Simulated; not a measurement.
# Rb2Pa2F12, PBE: a self-consistent calculation at fixed positions

Program: an electronic-structure code (development build), plane waves with its own PAW datasets. The cell matches entry 1008938 of the Crystallography Open Database, at 0.982 times its volume per atom.

## Input

Lengths are in Å, energies in eV and positions fractional. Keys for the starting density, mixing and convergence are left out.

```yaml
crystal:
  lattice:
    - [3.999335, 5.975424, 0.0]
    - [3.999335, -5.975424, 0.0]
    - [0.0, 0.0, -5.824659]
  atoms:
    - { symbol: Rb, position: [0.25, 0.75, 0.5468] }
    - { symbol: Rb, position: [0.75, 0.25, 0.4532] }
    - { symbol: Pa, position: [0.5, 0.0, 0.0] }
    - { symbol: Pa, position: [0.0, 0.5, 0.0] }
    - { symbol: F, position: [0.4294, 0.5706, 0.8541] }
    - { symbol: F, position: [0.0706, 0.9294, 0.8541] }
    - { symbol: F, position: [0.5706, 0.4294, 0.1459] }
    - { symbol: F, position: [0.9294, 0.0706, 0.1459] }
    - { symbol: F, position: [0.6855, 0.9263, 0.7524] }
    - { symbol: F, position: [0.8145, 0.5737, 0.7524] }
    - { symbol: F, position: [0.9263, 0.6855, 0.2476] }
    - { symbol: F, position: [0.5737, 0.8145, 0.2476] }
    - { symbol: F, position: [0.3145, 0.0737, 0.2476] }
    - { symbol: F, position: [0.1855, 0.4263, 0.2476] }
    - { symbol: F, position: [0.0737, 0.3145, 0.7524] }
    - { symbol: F, position: [0.4263, 0.1855, 0.7524] }
kpoints:
  mp_grid: { grid: [3, 3, 3], shift: [0.0, 0.0, 0.0] }
magnetization:
  spin_polarized: false
scf:
  occupations: { method: fermi_dirac }
  lower_state_search: "off"
hamiltonian:
  pseudopotentials: { kind: paw }
  xc: pbe
basis:
  ecutwfc: 420
```

## Result

- Free energy: -43539.1946 eV per cell, -2721.1997 eV per atom (its zero depends on the PAW datasets)
- Energy extrapolated to zero smearing: -43539.1473 eV per cell
- Valence electrons: 128
- k-points at the start of the run: 8
- Spin: not polarised

Electrons near each atom are the smooth valence density's integral over a sphere (radii in Å: Rb 1.40, Pa 1.40, F 0.96). The spheres may overlap, only waves up to 11 Å⁻¹ are summed, and the values aren't ionic charges.

| Atom | Electrons |
|---|---|
| Rb 1 | 7.51 |
| Rb 2 | 7.51 |
| Pa 3 | 9.68 |
| Pa 4 | 9.68 |
| F 5 | 6.54 |
| F 6 | 6.54 |
| F 7 | 6.54 |
| F 8 | 6.54 |
| F 9 | 6.64 |
| F 10 | 6.64 |
| F 11 | 6.64 |
| F 12 | 6.64 |
| F 13 | 6.64 |
| F 14 | 6.64 |
| F 15 | 6.64 |
| F 16 | 6.64 |

Long-wave Fourier components of the smooth valence density, as the integral over the cell of the density times exp(-iG·r), in electrons:

| h k l | d, Å | Re | Im |
|---|---|---|---|
| 1 -1 0 | 5.975 | -12.3 | 0.00 |
| 0 0 1 | 5.825 | 22.2 | 0.00 |
| 0 1 1 | 4.381 | -0.32 | 0.00 |
| 0 1 -1 | 4.381 | 0.32 | 0.00 |
| 1 0 1 | 4.381 | 0.32 | 0.00 |
| 1 0 -1 | 4.381 | -0.32 | 0.00 |
| 1 -1 1 | 4.171 | 6.46 | 0.00 |
| 1 -1 -1 | 4.171 | 6.46 | 0.00 |
| 1 1 0 | 3.999 | -15.2 | 0.00 |
| 0 2 0 | 3.324 | 14.3 | 0.00 |
| 2 0 0 | 3.324 | 14.3 | 0.00 |
| 1 1 1 | 3.297 | -6.41 | 0.00 |
| 1 1 -1 | 3.297 | -6.41 | 0.00 |
| 1 -2 1 | 3.041 | 3.13 | 0.00 |

This state isn't known to be the ground state.
